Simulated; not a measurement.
# Ni4Si4S4, LDA: a self-consistent calculation at fixed positions

Program: an electronic-structure code (development build), plane waves with its own PAW datasets. The cell is a known structure type with other elements put in, then strained and with its atoms displaced. It was generated, and needn't be a real material.

## Input

Lengths are in Å, energies in eV and positions fractional. Keys for the starting density, mixing and convergence are left out.

```yaml
crystal:
  lattice:
    - [5.312562, -0.009132, -0.005658]
    - [-0.009132, 5.31621, 0.062001]
    - [-0.005658, 0.062001, 5.381944]
  atoms:
    - { symbol: Ni, position: [0.972527, 0.971988, 0.970849] }
    - { symbol: Ni, position: [0.524759, 0.025181, 0.474223] }
    - { symbol: Ni, position: [0.465363, 0.521624, 0.026772] }
    - { symbol: Ni, position: [0.023875, 0.473358, 0.526162] }
    - { symbol: Si, position: [0.379107, 0.120831, 0.87263] }
    - { symbol: Si, position: [0.122903, 0.87479, 0.37036] }
    - { symbol: Si, position: [0.871864, 0.374555, 0.123786] }
    - { symbol: Si, position: [0.625257, 0.635021, 0.625055] }
    - { symbol: S, position: [0.389634, 0.392046, 0.389576] }
    - { symbol: S, position: [0.1099, 0.604668, 0.882547] }
    - { symbol: S, position: [0.891683, 0.110754, 0.605585] }
    - { symbol: S, position: [0.615603, 0.894283, 0.113081] }
kpoints:
  mp_grid: { grid: [4, 4, 4], shift: [0.5, 0.0, 0.0] }
magnetization:
  spin_polarized: false
scf:
  occupations: { method: fermi_dirac }
  lower_state_search: "off"
hamiltonian:
  pseudopotentials: { kind: paw }
  xc: lda
basis:
  ecutwfc: 420
```

## Result

- Free energy: -29011.4846 eV per cell, -2417.6237 eV per atom (its zero depends on the PAW datasets)
- Energy extrapolated to zero smearing: -29011.4556 eV per cell
- Valence electrons: 112
- k-points at the start of the run: 32
- Spin: not polarised

Electrons near each atom are the smooth valence density's integral over a sphere (radii in Å: Ni 1.38, Si 1.40, S 1.32). The spheres may overlap, only waves up to 11 Å⁻¹ are summed, and the values aren't ionic charges.

| Atom | Electrons |
|---|---|
| Ni 1 | 18.72 |
| Ni 2 | 18.75 |
| Ni 3 | 18.70 |
| Ni 4 | 18.77 |
| Si 5 | 3.57 |
| Si 6 | 3.55 |
| Si 7 | 3.52 |
| Si 8 | 3.53 |
| S 9 | 5.91 |
| S 10 | 5.95 |
| S 11 | 5.94 |
| S 12 | 5.91 |

Long-wave Fourier components of the smooth valence density, as its integral over the cell times exp(-iG·r), in electrons:

| h k l | d, Å | Re | Im |
|---|---|---|---|
| 0 0 1 | 5.381 | -0.30 | 0.26 |
| 0 1 0 | 5.315 | 0.02 | -0.25 |
| 1 0 0 | 5.312 | 0.24 | -0.45 |
| 0 1 1 | 3.826 | -0.36 | 12.7 |
| 1 0 -1 | 3.784 | 0.07 | -13.9 |
| 1 0 1 | 3.777 | -0.04 | 12.7 |
| 1 -1 0 | 3.764 | -0.20 | 13.3 |
| 1 1 0 | 3.751 | -0.36 | 14.2 |
| 0 1 -1 | 3.738 | 0.03 | 12.3 |
| 1 -1 -1 | 3.110 | 46.4 | 1.35 |
| 1 1 1 | 3.099 | 46.6 | 2.80 |
| 1 -1 1 | 3.059 | 46.4 | -0.67 |
| 1 1 -1 | 3.056 | 46.1 | 0.88 |
| 0 0 2 | 2.690 | 50.2 | 0.33 |

This state isn't known to be the ground state.
